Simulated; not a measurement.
# O6Cr2, PBE +U with spin-orbit coupling: a self-consistent calculation at fixed positions

Program: an electronic-structure code (development build), plane waves with its own PAW datasets. The cell is strained, with displaced atoms. It was generated, and needn't be a real material.

## Input

Lengths are in Å, energies in eV and positions fractional. Keys for the starting density, mixing and convergence are left out.

```yaml
crystal:
  lattice:
    - [2.31428876, 4.23628547, -0.02069533]
    - [2.54270743, -4.36412198, 0.03096618]
    - [-0.01231688, 0.03467244, -5.89327826]
  atoms:
    - { symbol: O, position: [0.17332347, 0.48077873, 0.74121136] }
    - { symbol: O, position: [0.43055301, 0.15549712, 0.23618875] }
    - { symbol: Cr, position: [0.89735644, 0.08259597, 0.75916969], spin: 3, spin_axis: [-0.00209, 0.00588, -0.99998] }
    - { symbol: Cr, position: [0.08500378, 0.88576068, 0.2591762], spin: 3, spin_axis: [-0.00209, 0.00588, -0.99998] }
    - { symbol: O, position: [0.87292369, 0.88423076, 0.99008719] }
    - { symbol: O, position: [0.84908162, 0.85897285, 0.48340782] }
    - { symbol: O, position: [0.64200862, 0.18460172, 0.74966965] }
    - { symbol: O, position: [0.18605949, 0.66139221, 0.25976661] }
kpoints:
  mp_grid: { grid: [4, 4, 3], shift: [0.0, 0.5, 0.0] }
magnetization:
  noncollinear: true
  spin_orbit: true
scf:
  occupations: { method: cold, width: 0.2544 }
hamiltonian:
  pseudopotentials: { kind: paw_fr }
  xc: pbe
  hubbard:
    projectors: all-electron-ortho-atomic
    sites: [{ species: Cr, l: d, u_eff: 1.36 }]
basis:
  ecutwfc: 420
```

## Result

- Free energy: -10152.2954 eV per cell, -1269.0369 eV per atom (its zero depends on the PAW datasets)
- Energy extrapolated to zero smearing: -10152.2954 eV per cell
- Valence electrons: 64
- k-points at the start of the run: 48
- Spin: spinor wavefunctions, with every site's spin moment under 0.01 μB

Electrons near each atom are the smooth valence density's integral over a sphere (radii in Å: O 0.95, Cr 1.40). The spheres may overlap, only waves up to 11 Å⁻¹ are summed, and the values aren't ionic charges.

| Atom | Electrons |
|---|---|
| O 1 | 5.47 |
| O 2 | 5.77 |
| Cr 3 | 15.91 |
| Cr 4 | 17.45 |
| O 5 | 5.73 |
| O 6 | 5.70 |
| O 7 | 5.66 |
| O 8 | 5.92 |

Eigenvalues of the Hubbard occupation matrices (spin and orbital together):

- Cr 3 3d: 0.41 0.41 0.42 0.42 0.43 0.43 0.46 0.46 0.48 0.48
- Cr 4 3d: 0.41 0.41 0.43 0.43 0.44 0.44 0.45 0.45 0.48 0.48

Long-wave Fourier components of the smooth valence density, as its integral over the cell times exp(-iG·r), in electrons:

| h k l | d, Å | Re | Im |
|---|---|---|---|
| 0 0 1 | 5.893 | -0.17 | -0.17 |
| 0 1 0 | 4.324 | 22.0 | 4.00 |
| 1 -1 0 | 4.295 | 5.40 | -0.44 |
| 1 0 0 | 4.132 | 20.9 | 1.40 |
| 0 1 -1 | 3.501 | -15.4 | 0.32 |
| 1 -1 1 | 3.491 | -25.4 | 0.22 |
| 0 1 1 | 3.471 | 18.0 | -3.77 |
| 1 -1 -1 | 3.452 | 26.0 | 0.67 |
| 1 0 1 | 3.387 | -16.7 | 1.44 |
| 1 0 -1 | 3.379 | 16.4 | -0.51 |
| 0 0 2 | 2.946 | -26.6 | 2.90 |
| 1 -2 0 | 2.525 | 7.14 | -11.8 |
| 0 1 -2 | 2.445 | -3.43 | 5.73 |
| 1 -1 2 | 2.443 | 10.8 | 3.13 |

This state isn't known to be the ground state.
